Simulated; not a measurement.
# Sn2Ho2Au, PBE: a self-consistent calculation at fixed positions

Program: an electronic-structure code (development build), plane waves with its own PAW datasets. The cell is a crystal's, with a point defect. It was generated, and needn't be a real material.

## Input

Lengths are in Å, energies in eV and positions fractional. Keys for the starting density, mixing and convergence are left out.

```yaml
crystal:
  lattice:
    - [-3.358575, -0.041136, 3.42204]
    - [3.418722, 0.052046, 3.482187]
    - [0.093182, 6.637665, 0.01091]
  atoms:
    - { symbol: Sn, position: [0.98522, 0.000964, 0.989146] }
    - { symbol: Sn, position: [0.546654, 0.488653, 0.469636] }
    - { symbol: Ho, position: [0.942194, 0.059307, 0.485594] }
    - { symbol: Ho, position: [0.53729, 0.459705, 0.05751] }
    - { symbol: Au, position: [0.471169, 0.026757, 0.731688] }
kpoints:
  mp_grid: { grid: [4, 4, 3], shift: [0.5, 0.5, 0.5] }
magnetization:
  spin_polarized: false
scf:
  occupations: { method: fermi_dirac }
  lower_state_search: "off"
hamiltonian:
  pseudopotentials: { kind: paw }
  xc: pbe
basis:
  ecutwfc: 420
```

## Result

- Free energy: -47833.3844 eV per cell, -9566.6769 eV per atom (its zero depends on the PAW datasets)
- Energy extrapolated to zero smearing: -47832.6747 eV per cell
- Valence electrons: 89
- k-points at the start of the run: 24
- Spin: not polarised

Electrons near each atom are the smooth valence density's integral over a sphere (radii in Å: Sn 1.40, Ho 1.40, Au 1.40). The spheres may overlap, only waves up to 11 Å⁻¹ are summed, and the values aren't ionic charges.

| Atom | Electrons |
|---|---|
| Sn 1 | 12.22 |
| Sn 2 | 12.34 |
| Ho 3 | 18.95 |
| Ho 4 | 18.91 |
| Au 5 | 17.88 |

Long-wave Fourier components of the smooth valence density, as its integral over the cell times exp(-iG·r), in electrons:

| h k l | d, Å | Re | Im |
|---|---|---|---|
| 0 0 1 | 6.636 | -2.93 | 7.16 |
| 0 1 0 | 4.878 | 14.8 | -14.1 |
| 1 0 0 | 4.793 | -15.5 | 11.5 |
| 0 1 1 | 3.972 | -10.6 | 23.7 |
| 1 0 -1 | 3.919 | -13.1 | 3.47 |
| 0 1 -1 | 3.890 | -11.1 | -17.5 |
| 1 0 1 | 3.853 | -3.36 | -10.9 |
| 1 1 0 | 3.452 | 34.4 | -1.22 |
| 1 -1 0 | 3.387 | 28.8 | -3.79 |
| 0 0 2 | 3.318 | 29.5 | -5.35 |
| 1 1 1 | 3.066 | 0.61 | -16.1 |
| 1 1 -1 | 3.059 | 1.03 | 21.8 |
| 1 -1 -1 | 3.051 | 1.18 | 6.20 |
| 1 -1 1 | 2.984 | 5.03 | -27.7 |

This state isn't known to be the ground state.
